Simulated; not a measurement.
# Al2Ge2Ba, PBE0: a self-consistent calculation at fixed positions

Program: an electronic-structure code (development build), plane waves with its own PAW datasets. The cell is a known structure type with other elements put in, at an estimated volume. It was generated, and needn't be a real material.

## Input

Lengths are in Å, energies in eV and positions fractional. Keys for the starting density, mixing and convergence are left out.

```yaml
crystal:
  lattice:
    - [0.0, 4.640628, 0.0]
    - [4.640628, 0.0, 0.0]
    - [2.320314, 2.320314, -5.629369]
  atoms:
    - { symbol: Al, position: [0.75, 0.25, 0.5] }
    - { symbol: Al, position: [0.25, 0.75, 0.5] }
    - { symbol: Ge, position: [0.386, 0.386, 0.228] }
    - { symbol: Ge, position: [0.614, 0.614, 0.772] }
    - { symbol: Ba, position: [0.0, 0.0, 0.0] }
kpoints:
  mp_grid: { grid: [3, 3, 2], shift: [0, 0, 0] }
magnetization:
  spin_polarized: false
scf:
  occupations: { method: fermi_dirac }
hamiltonian:
  pseudopotentials: { kind: paw }
  xc: pbe0
basis:
  ecutwfc: 420
```

## Result

The hybrid ran on the mesh above. Its free energy and density were then corrected to a 4×4×3 mesh, by adding the change that a PBE run showed between the two meshes.

- Free energy: -15622.4710 eV per cell, -3124.4942 eV per atom (its zero depends on the PAW datasets)
- Valence electrons: 44
- k-points at the start of the run: 8
- Spin: not polarised

Electrons near each atom are the smooth valence density's integral over a sphere (radii in Å: Al 1.40, Ge 1.40, Ba 1.40). The spheres may overlap, only waves up to 11 Å⁻¹ are summed, and the values aren't ionic charges.

| Atom | Electrons |
|---|---|
| Al 1 | 1.87 |
| Al 2 | 1.87 |
| Ge 3 | 12.91 |
| Ge 4 | 12.91 |
| Ba 5 | 7.37 |

Long-wave Fourier components of the smooth valence density, as its integral over the cell times exp(-iG·r), in electrons:

| h k l | d, Å | Re | Im |
|---|---|---|---|
| 0 0 1 | 5.629 | 6.65 | 0.00 |
| 0 1 0 | 4.290 | -11.6 | 0.00 |
| 0 1 1 | 4.290 | -11.7 | 0.00 |
| 1 0 0 | 4.290 | -11.6 | 0.00 |
| 1 0 1 | 4.290 | -11.7 | 0.00 |
| 1 1 1 | 3.281 | 22.9 | 0.00 |
| 1 -1 0 | 3.281 | 22.9 | 0.00 |
| 0 1 2 | 2.918 | 13.6 | 0.00 |
| 0 1 -1 | 2.918 | 13.6 | 0.00 |
| 1 0 2 | 2.918 | 13.6 | 0.00 |
| 1 0 -1 | 2.918 | 13.6 | 0.00 |
| 1 1 0 | 2.835 | 6.22 | 0.00 |
| 1 1 2 | 2.835 | 6.24 | 0.00 |
| 1 -1 1 | 2.835 | 6.23 | 0.00 |

This state isn't known to be the ground state.
